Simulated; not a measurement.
# La2Rh6B2, a composed functional: a self-consistent calculation at fixed positions

Program: an electronic-structure code (development build), plane waves with its own PAW datasets. The cell is a slab in vacuum. It was generated, and needn't be a real material.

## Input

Lengths are in Å, energies in eV and positions fractional. Keys for the starting density, mixing and convergence are left out.

```yaml
crystal:
  lattice:
    - [6.122231, 0.0, 0.0]
    - [-0.081726, -4.30524, 0.0]
    - [0.0, 0.0, 21.61664573]
  atoms:
    - { symbol: La, position: [0.129164, 0.023215, 0.39535389] }
    - { symbol: La, position: [0.640256, 0.977392, 0.53475058] }
    - { symbol: Rh, position: [0.880734, 0.48329, 0.46322108] }
    - { symbol: Rh, position: [0.39345, 0.487506, 0.60678451] }
    - { symbol: Rh, position: [0.615785, 0.019324, 0.39465121] }
    - { symbol: Rh, position: [0.126237, 0.972618, 0.53866404] }
    - { symbol: Rh, position: [0.385591, 0.492202, 0.4614298] }
    - { symbol: Rh, position: [0.891913, 0.480582, 0.60578692] }
    - { symbol: B, position: [0.632673, 0.493043, 0.39321549] }
    - { symbol: B, position: [0.144631, 0.488959, 0.53994101] }
kpoints:
  mp_grid: { grid: [3, 4, 1], shift: [0.0, 0.5, 0.0] }
magnetization:
  spin_polarized: false
scf:
  occupations: { method: methfessel_paxton, width: 0.1391 }
  lower_state_search: "off"
hamiltonian:
  pseudopotentials: { kind: paw }
  xc: { exchange: { rpw86: 0.43, pbe: 0.57 }, correlation: pbe }
efield:
  axis: 3
  dipole_correction: true
  amplitude: 0.189
basis:
  ecutwfc: 420
```

## Result

- Free energy: -51394.1397 eV per cell, -5139.4140 eV per atom (its zero depends on the PAW datasets)
- Energy extrapolated to zero smearing: -51394.1431 eV per cell
- Valence electrons: 130
- k-points at the start of the run: 6
- Spin: not polarised

Electrons near each atom are the smooth valence density's integral over a sphere (radii in Å: La 1.40, Rh 1.40, B 1.15). The spheres may overlap, only waves up to 11 Å⁻¹ are summed, and the values aren't ionic charges.

| Atom | Electrons |
|---|---|
| La 1 | 8.24 |
| La 2 | 8.32 |
| Rh 3 | 16.30 |
| Rh 4 | 16.08 |
| Rh 5 | 16.33 |
| Rh 6 | 16.27 |
| Rh 7 | 16.33 |
| Rh 8 | 16.10 |
| B 9 | 2.85 |
| B 10 | 3.09 |

Long-wave Fourier components of the smooth valence density, as its integral over the cell times exp(-iG·r), in electrons:

| h k l | d, Å | Re | Im |
|---|---|---|---|
| 0 0 1 | 21.617 | -113 | 1.30 |
| 0 0 2 | 10.808 | 70.1 | -1.79 |
| 0 0 3 | 7.205 | -20.5 | 0.69 |
| 1 0 0 | 6.121 | -0.94 | 0.13 |
| 1 0 1 | 5.890 | 4.91 | 7.48 |
| 1 0 -1 | 5.890 | -6.04 | -5.58 |
| 0 0 4 | 5.404 | -16.2 | 2.24 |
| 1 0 2 | 5.326 | -4.74 | -14.4 |
| 1 0 -2 | 5.326 | 13.2 | 7.16 |
| 1 0 3 | 4.665 | 1.50 | 17.9 |
| 1 0 -3 | 4.665 | -17.5 | -5.19 |
| 0 0 5 | 4.323 | 29.9 | -6.21 |
| 0 1 0 | 4.305 | -18.2 | -4.34 |
| 0 1 1 | 4.222 | 14.7 | -13.5 |

This state isn't known to be the ground state.
